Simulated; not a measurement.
# Sb6Ni6Sm3, r2SCAN: a self-consistent calculation at fixed positions

Program: an electronic-structure code (development build), plane waves with its own PAW datasets. The cell is a slab in vacuum. It was generated, and needn't be a real material.

## Input

Lengths are in Å, energies in eV and positions fractional. Keys for the starting density, mixing and convergence are left out.

```yaml
crystal:
  lattice:
    - [5.903082, 0.0, 0.0]
    - [1.544433, 3.941769, 0.0]
    - [0.0, 0.0, 27.5813766]
  atoms:
    - { symbol: Sb, position: [0.35538, 0.314939, 0.33506376] }
    - { symbol: Sb, position: [0.703802, 0.103085, 0.46142605] }
    - { symbol: Sb, position: [0.941599, 0.042966, 0.61565475] }
    - { symbol: Sb, position: [0.912015, 0.562607, 0.35455108] }
    - { symbol: Sb, position: [0.192468, 0.432596, 0.49895846] }
    - { symbol: Sb, position: [0.522299, 0.249521, 0.64444696] }
    - { symbol: Ni, position: [0.572074, 0.666736, 0.30817896] }
    - { symbol: Ni, position: [0.841787, 0.587229, 0.44142003] }
    - { symbol: Ni, position: [0.139816, 0.50232, 0.59928186] }
    - { symbol: Ni, position: [0.712048, 0.124067, 0.36770624] }
    - { symbol: Ni, position: [0.969626, 0.032332, 0.51208346] }
    - { symbol: Ni, position: [0.35445, 0.838209, 0.65810648] }
    - { symbol: Sm, position: [0.309368, 0.871, 0.41562842] }
    - { symbol: Sm, position: [0.558324, 0.712382, 0.55755992] }
    - { symbol: Sm, position: [0.889005, 0.679325, 0.69182104] }
kpoints:
  mp_grid: { grid: [4, 5, 1], shift: [0.5, 0.0, 0.0] }
magnetization:
  spin_polarized: false
scf:
  occupations: { method: gaussian, width: 0.0469 }
hamiltonian:
  pseudopotentials: { kind: paw }
  xc: r2scan
efield:
  axis: 3
  dipole_correction: true
basis:
  ecutwfc: 500
```

## Result

- Free energy: -98824.2696 eV per cell, -6588.2846 eV per atom (its zero depends on the PAW datasets)
- Energy extrapolated to zero smearing: -98824.2621 eV per cell
- Valence electrons: 246
- k-points at the start of the run: 10
- Spin: not polarised

Electrons near each atom are the smooth valence density's integral over a sphere (radii in Å: Sb 1.40, Ni 1.38, Sm 1.40). The spheres may overlap, only waves up to 11 Å⁻¹ are summed, and the values aren't ionic charges.

| Atom | Electrons |
|---|---|
| Sb 1 | 13.66 |
| Sb 2 | 13.97 |
| Sb 3 | 13.73 |
| Sb 4 | 13.65 |
| Sb 5 | 13.40 |
| Sb 6 | 13.69 |
| Ni 7 | 17.71 |
| Ni 8 | 18.32 |
| Ni 9 | 18.04 |
| Ni 10 | 18.28 |
| Ni 11 | 18.30 |
| Ni 12 | 17.95 |
| Sm 13 | 13.78 |
| Sm 14 | 13.70 |
| Sm 15 | 13.88 |

Long-wave Fourier components of the smooth valence density, as its integral over the cell times exp(-iG·r), in electrons:

| h k l | d, Å | Re | Im |
|---|---|---|---|
| 0 0 1 | 27.581 | -178 | -3.85 |
| 0 0 2 | 13.791 | 36.9 | 3.77 |
| 0 0 3 | 9.194 | 56.8 | -1.40 |
| 0 0 4 | 6.895 | -48.8 | 2.89 |
| 0 0 5 | 5.516 | -11.6 | -11.1 |
| 1 0 0 | 5.496 | 3.00 | 18.3 |
| 1 0 1 | 5.390 | 8.95 | 4.30 |
| 1 0 -1 | 5.390 | -33.9 | -28.6 |
| 1 0 2 | 5.106 | -1.99 | -9.64 |
| 1 0 -2 | 5.106 | 60.7 | 12.7 |
| 1 0 3 | 4.718 | -7.37 | -5.95 |
| 1 0 -3 | 4.718 | -57.2 | 8.08 |
| 0 0 6 | 4.597 | 45.6 | 20.0 |
| 1 0 4 | 4.298 | 7.04 | 16.4 |

This state isn't known to be the ground state.
